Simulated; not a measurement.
# Pd2Se2Cu, r2SCAN +U: a self-consistent calculation at fixed positions

Program: an electronic-structure code (development build), plane waves with its own PAW datasets. The cell is a known structure type with other elements put in, at an estimated volume. It was generated, and needn't be a real material.

## Input

Lengths are in Å, energies in eV and positions fractional. Keys for the starting density, mixing and convergence are left out.

```yaml
crystal:
  lattice:
    - [0.0, 3.764751, 0.0]
    - [3.764751, 0.0, 0.0]
    - [1.882376, 1.882376, -6.529399]
  atoms:
    - { symbol: Pd, position: [0.75, 0.25, 0.5] }
    - { symbol: Pd, position: [0.25, 0.75, 0.5] }
    - { symbol: Se, position: [0.36, 0.36, 0.28] }
    - { symbol: Se, position: [0.64, 0.64, 0.72] }
    - { symbol: Cu, position: [0.0, 0.0, 0.0] }
kpoints:
  mp_grid: { grid: [5, 5, 3], shift: [0.0, 0.0, 0.5] }
magnetization:
  spin_polarized: false
scf:
  occupations: { method: fermi_dirac }
  lower_state_search: "off"
hamiltonian:
  pseudopotentials: { kind: paw }
  xc: r2scan
  hubbard:
    projectors: all-electron-ortho-atomic
    sites: [{ species: Cu, l: d, u: 6.25, j: 0.53 }]
basis:
  ecutwfc: 500
```

## Result

- Free energy: -31556.3603 eV per cell, -6311.2721 eV per atom (its zero depends on the PAW datasets)
- Energy extrapolated to zero smearing: -31556.3140 eV per cell
- Valence electrons: 87
- k-points at the start of the run: 24
- Spin: not polarised

Electrons near each atom are the smooth valence density's integral over a sphere (radii in Å: Pd 1.40, Se 1.40, Cu 1.40). The spheres may overlap, only waves up to 11 Å⁻¹ are summed, and the values aren't ionic charges.

| Atom | Electrons |
|---|---|
| Pd 1 | 17.87 |
| Pd 2 | 17.87 |
| Se 3 | 15.46 |
| Se 4 | 15.46 |
| Cu 5 | 18.00 |

Eigenvalues of the Hubbard occupation matrices (for one spin):

- Cu 5 3d: 0.99 0.99 1.00 1.00 1.00

Long-wave Fourier components of the smooth valence density, as its integral over the cell times exp(-iG·r), in electrons:

| h k l | d, Å | Re | Im |
|---|---|---|---|
| 0 0 1 | 6.529 | -20.1 | 0.00 |
| 0 1 0 | 3.617 | 0.30 | 0.00 |
| 0 1 1 | 3.617 | 0.30 | 0.00 |
| 1 0 0 | 3.617 | 0.30 | 0.00 |
| 1 0 1 | 3.617 | 0.30 | 0.00 |
| 0 0 2 | 3.265 | 18.7 | 0.00 |
| 0 1 2 | 2.848 | 32.6 | 0.00 |
| 0 1 -1 | 2.848 | 32.6 | 0.00 |
| 1 0 2 | 2.848 | 32.6 | 0.00 |
| 1 0 -1 | 2.848 | 32.6 | 0.00 |
| 1 1 1 | 2.662 | 12.8 | 0.00 |
| 1 -1 0 | 2.662 | 12.8 | 0.00 |
| 1 1 0 | 2.465 | 29.2 | 0.00 |
| 1 1 2 | 2.465 | 29.2 | 0.00 |

This state isn't known to be the ground state.
